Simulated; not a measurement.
# Sb4F12, r2SCAN: a self-consistent calculation at fixed positions

Program: an electronic-structure code (development build), plane waves with its own PAW datasets. The cell is a slab in vacuum. It was generated, and needn't be a real material.

## Input

Lengths are in Å, energies in eV and positions fractional. Keys for the starting density, mixing and convergence are left out.

```yaml
crystal:
  lattice:
    - [4.481061, 0.0, 0.0]
    - [-1.839968, 4.07103, 0.0]
    - [0.0, 0.0, 30.21842703]
  atoms:
    - { symbol: Sb, position: [0.222046, 0.80228, 0.40582981] }
    - { symbol: Sb, position: [0.238734, 0.892366, 0.63974615] }
    - { symbol: Sb, position: [0.788781, 0.234458, 0.28793741] }
    - { symbol: Sb, position: [0.828803, 0.311531, 0.52226098] }
    - { symbol: F, position: [0.626249, 0.715234, 0.40172851] }
    - { symbol: F, position: [0.649461, 0.8228, 0.64164364] }
    - { symbol: F, position: [0.704286, 0.629241, 0.28128532] }
    - { symbol: F, position: [0.775587, 0.698269, 0.52571116] }
    - { symbol: F, position: [0.032592, 0.488858, 0.44521753] }
    - { symbol: F, position: [0.062834, 0.580863, 0.68682254] }
    - { symbol: F, position: [0.059376, 0.490029, 0.35788743] }
    - { symbol: F, position: [0.089654, 0.573497, 0.59959915] }
    - { symbol: F, position: [0.451709, 0.088717, 0.47746753] }
    - { symbol: F, position: [0.5194, 0.160614, 0.71871468] }
    - { symbol: F, position: [0.42654, 0.04072, 0.32962476] }
    - { symbol: F, position: [0.512208, 0.129616, 0.56763297] }
kpoints:
  mp_grid: { grid: [5, 5, 1], shift: [0.0, 0.0, 0.0] }
magnetization:
  spin_polarized: false
scf:
  occupations: { method: gaussian, width: 0.2821 }
  lower_state_search: "off"
hamiltonian:
  pseudopotentials: { kind: paw }
  xc: r2scan
efield:
  axis: 3
  dipole_correction: true
  amplitude: 0.153
basis:
  ecutwfc: 500
```

## Result

- Free energy: -35710.5687 eV per cell, -2231.9105 eV per atom (its zero depends on the PAW datasets)
- Energy extrapolated to zero smearing: -35710.3690 eV per cell
- Valence electrons: 144
- k-points at the start of the run: 13
- Spin: not polarised

Electrons near each atom are the smooth valence density's integral over a sphere (radii in Å: Sb 1.40, F 0.96). The spheres may overlap, only waves up to 11 Å⁻¹ are summed, and the values aren't ionic charges.

| Atom | Electrons |
|---|---|
| Sb 1 | 13.63 |
| Sb 2 | 13.59 |
| Sb 3 | 13.08 |
| Sb 4 | 13.40 |
| F 5 | 6.74 |
| F 6 | 6.74 |
| F 7 | 6.74 |
| F 8 | 6.81 |
| F 9 | 6.87 |
| F 10 | 6.70 |
| F 11 | 6.77 |
| F 12 | 6.86 |
| F 13 | 6.73 |
| F 14 | 6.39 |
| F 15 | 6.74 |
| F 16 | 6.78 |

Long-wave Fourier components of the smooth valence density, as the integral over the cell of the density times exp(-iG·r), in electrons:

| h k l | d, Å | Re | Im |
|---|---|---|---|
| 0 0 1 | 30.218 | -95.7 | -8.18 |
| 0 0 2 | 15.109 | 7.00 | 1.70 |
| 0 0 3 | 10.073 | 30.8 | 8.23 |
| 0 0 4 | 7.555 | -7.74 | -3.60 |
| 0 0 5 | 6.044 | -14.5 | -8.79 |
| 0 0 6 | 5.036 | 4.08 | 6.68 |
| 0 0 7 | 4.317 | 8.72 | 12.8 |
| 1 0 0 | 4.083 | 0.49 | 7.34 |
| 0 1 0 | 4.071 | -0.41 | 8.31 |
| 1 0 1 | 4.047 | 9.99 | -2.90 |
| 1 0 -1 | 4.047 | -15.7 | 0.45 |
| 0 1 1 | 4.035 | -4.27 | -1.73 |
| 0 1 -1 | 4.035 | 6.81 | -15.9 |
| 1 0 2 | 3.942 | 4.16 | -1.76 |

This state isn't known to be the ground state.
